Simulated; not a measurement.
# Ti2Gd2Si2, r2SCAN: a self-consistent calculation at fixed positions

Program: an electronic-structure code (development build), plane waves with its own PAW datasets. The cell matches entry 1521559 of the Crystallography Open Database, at 0.978 times its volume per atom.

## Input

Lengths are in Å, energies in eV and positions fractional. Keys for the starting density, mixing and convergence are left out.

```yaml
crystal:
  lattice:
    - [4.016673, 0.0, 0.0]
    - [0.0, 4.016673, 0.0]
    - [0.0, 0.0, 7.584622]
  atoms:
    - { symbol: Ti, position: [0.75, 0.25, 0.0] }
    - { symbol: Ti, position: [0.25, 0.75, 0.0] }
    - { symbol: Gd, position: [0.25, 0.25, 0.651] }
    - { symbol: Gd, position: [0.75, 0.75, 0.349] }
    - { symbol: Si, position: [0.25, 0.25, 0.244] }
    - { symbol: Si, position: [0.75, 0.75, 0.756] }
kpoints:
  mp_grid: { grid: [5, 5, 3], shift: [0.5, 0.5, 0.0] }
magnetization:
  spin_polarized: false
scf:
  occupations: { method: fermi_dirac, width: 0.0173 }
  lower_state_search: standard
hamiltonian:
  pseudopotentials: { kind: paw }
  xc: r2scan
basis:
  ecutwfc: 500
```

## Result

- Free energy: -24966.7061 eV per cell, -4161.1177 eV per atom (its zero depends on the PAW datasets)
- Energy extrapolated to zero smearing: -24966.7020 eV per cell
- Valence electrons: 68
- k-points at the start of the run: 38 (the crystal's symmetry wasn't imposed)
- Spin: not polarised

Electrons near each atom are the smooth valence density's integral over a sphere (radii in Å: Ti 1.40, Gd 1.40, Si 1.40). The spheres may overlap, only waves up to 11 Å⁻¹ are summed, and the values aren't ionic charges.

| Atom | Electrons |
|---|---|
| Ti 1 | 10.88 |
| Ti 2 | 10.88 |
| Gd 3 | 15.92 |
| Gd 4 | 15.92 |
| Si 5 | 3.51 |
| Si 6 | 3.51 |

Long-wave Fourier components of the smooth valence density, as its integral over the cell times exp(-iG·r), in electrons:

| h k l | d, Å | Re | Im |
|---|---|---|---|
| 0 0 1 | 7.585 | 3.29 | 0.00 |
| 0 0 2 | 3.792 | 5.15 | 0.00 |
| 0 1 1 | 3.550 | 16.1 | 0.00 |
| 0 1 -1 | 3.550 | -16.1 | 0.00 |
| 1 0 1 | 3.550 | 16.1 | 0.00 |
| 1 0 -1 | 3.550 | -16.1 | 0.00 |
| 1 1 0 | 2.840 | -8.24 | 0.00 |
| 1 -1 0 | 2.840 | 8.25 | 0.00 |
| 0 1 2 | 2.757 | -18.5 | 0.00 |
| 0 1 -2 | 2.757 | 18.5 | 0.00 |
| 1 0 2 | 2.757 | -18.5 | 0.00 |
| 1 0 -2 | 2.757 | 18.5 | 0.00 |
| 1 1 1 | 2.660 | 24.0 | 0.00 |
| 1 1 -1 | 2.660 | 24.0 | 0.00 |

This state isn't known to be the ground state.
